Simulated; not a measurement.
# CoCl2, PBE: a self-consistent calculation at fixed positions

Program: an electronic-structure code (development build), plane waves with its own PAW datasets. The cell is a known structure type with other elements put in, at an estimated volume. It was generated, and needn't be a real material.

## Input

Lengths are in Å, energies in eV and positions fractional. Keys for the starting density, mixing and convergence are left out.

```yaml
crystal:
  lattice:
    - [3.50379072, 0.0, 0.0]
    - [-1.75189585, 3.03437412, 0.0]
    - [0.0, -2.02291246, 5.71438387]
  atoms:
    - { symbol: Co, position: [0.0, 0.0, 0.0] }
    - { symbol: Cl, position: [0.25, 0.5, 0.75] }
    - { symbol: Cl, position: [0.75, 0.5, 0.25] }
kpoints:
  mp_grid: { grid: [6, 6, 3], shift: [0.0, 0.5, 0.5] }
magnetization:
  spin_polarized: false
scf:
  occupations: { method: cold, width: 0.0144 }
  lower_state_search: "off"
hamiltonian:
  pseudopotentials: { kind: paw }
  xc: pbe
basis:
  ecutwfc: 420
```

## Result

- Free energy: -7285.8735 eV per cell, -2428.6245 eV per atom (its zero depends on the PAW datasets)
- Energy extrapolated to zero smearing: -7285.8736 eV per cell
- Valence electrons: 31
- k-points at the start of the run: 33
- Spin: not polarised

Electrons near each atom are the smooth valence density's integral over a sphere (radii in Å: Co 1.39, Cl 1.28). The spheres may overlap, only waves up to 11 Å⁻¹ are summed, and the values aren't ionic charges.

| Atom | Electrons |
|---|---|
| Co 1 | 16.27 |
| Cl 2 | 6.16 |
| Cl 3 | 6.16 |

Long-wave Fourier components of the smooth valence density, as its integral over the cell times exp(-iG·r), in electrons:

| h k l | d, Å | Re | Im |
|---|---|---|---|
| 0 0 1 | 5.714 | 15.4 | 0.00 |
| 0 1 -1 | 2.988 | 12.5 | 0.00 |
| 1 -1 0 | 2.988 | 12.5 | 0.00 |
| 1 0 0 | 2.988 | 12.5 | 0.00 |
| 1 -1 1 | 2.860 | 5.77 | 0.00 |
| 0 1 0 | 2.860 | 5.77 | 0.00 |
| 1 0 -1 | 2.860 | 5.77 | 0.00 |
| 0 0 2 | 2.857 | 5.80 | 0.00 |
| 0 1 -2 | 2.477 | 16.2 | 0.00 |
| 1 0 1 | 2.477 | 16.2 | 0.00 |
| 1 -1 -1 | 2.477 | 16.2 | 0.00 |
| 0 1 1 | 2.272 | 10.6 | 0.00 |
| 1 0 -2 | 2.272 | 10.6 | 0.00 |
| 1 -1 2 | 2.272 | 10.6 | 0.00 |

This state isn't known to be the ground state.
